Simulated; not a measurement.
# B4Ir4Ca2, a composed functional: a self-consistent calculation at fixed positions

Program: an electronic-structure code (development build), plane waves with its own PAW datasets. The cell matches entry 7209442 of the Crystallography Open Database, at 1.004 times its volume per atom.

## Input

Lengths are in Å, energies in eV and positions fractional. Keys for the starting density, mixing and convergence are left out.

```yaml
crystal:
  lattice:
    - [0.0, 4.634442, 2.942272]
    - [0.0, -4.634442, 2.942272]
    - [5.370386, 0.0, -2.942272]
  atoms:
    - { symbol: B, position: [0.3202, 0.6798, 0.0] }
    - { symbol: B, position: [0.6798, 0.3202, 0.0] }
    - { symbol: B, position: [0.4298, 0.5702, 0.5] }
    - { symbol: B, position: [0.0702, 0.9298, 0.5] }
    - { symbol: Ir, position: [0.371, 0.371, 0.742] }
    - { symbol: Ir, position: [0.629, 0.629, 0.258] }
    - { symbol: Ir, position: [0.379, 0.879, 0.758] }
    - { symbol: Ir, position: [0.121, 0.621, 0.242] }
    - { symbol: Ca, position: [0.0, 0.0, 0.0] }
    - { symbol: Ca, position: [0.75, 0.25, 0.5] }
kpoints:
  mp_grid: { grid: [4, 4, 4], shift: [0.0, 0.0, 0.5] }
magnetization:
  spin_polarized: false
scf:
  occupations: { method: fermi_dirac }
  lower_state_search: "off"
hamiltonian:
  pseudopotentials: { kind: paw }
  xc:
    exchange: { pbe: { weight: 1.0, kappa: 0.458, mu: 0.1819 } }
    correlation: lda
basis:
  ecutwfc: 420
```

## Result

- Free energy: -52099.2455 eV per cell, -5209.9246 eV per atom (its zero depends on the PAW datasets)
- Energy extrapolated to zero smearing: -52099.2245 eV per cell
- Valence electrons: 100
- k-points at the start of the run: 15
- Spin: not polarised

Electrons near each atom are the smooth valence density's integral over a sphere (radii in Å: B 1.15, Ir 1.40, Ca 1.40). The spheres may overlap, only waves up to 11 Å⁻¹ are summed, and the values aren't ionic charges.

| Atom | Electrons |
|---|---|
| B 1 | 3.22 |
| B 2 | 3.22 |
| B 3 | 3.22 |
| B 4 | 3.22 |
| Ir 5 | 16.46 |
| Ir 6 | 16.46 |
| Ir 7 | 16.46 |
| Ir 8 | 16.46 |
| Ca 9 | 8.49 |
| Ca 10 | 8.49 |

Long-wave Fourier components of the smooth valence density, as its integral over the cell times exp(-iG·r), in electrons:

| h k l | d, Å | Re | Im |
|---|---|---|---|
| 0 1 0 | 4.509 | -12.7 | 12.7 |
| 0 1 -1 | 4.509 | -12.7 | -12.7 |
| 1 0 0 | 4.509 | -12.7 | -12.7 |
| 1 0 -1 | 4.509 | -12.7 | 12.7 |
| 1 -1 1 | 3.509 | 5.78 | 0.00 |
| 1 -1 -1 | 3.509 | 5.78 | 0.00 |
| 0 1 1 | 2.905 | 19.0 | 19.0 |
| 0 1 -2 | 2.905 | 19.0 | -19.0 |
| 1 0 1 | 2.905 | 19.0 | -19.0 |
| 1 0 -2 | 2.905 | 19.0 | 19.0 |
| 0 0 2 | 2.685 | -20.2 | 0.00 |
| 1 -2 0 | 2.651 | -4.85 | 4.85 |
| 1 -2 1 | 2.651 | -4.85 | -4.85 |
| 2 -1 0 | 2.651 | -4.85 | 4.85 |

This state isn't known to be the ground state.
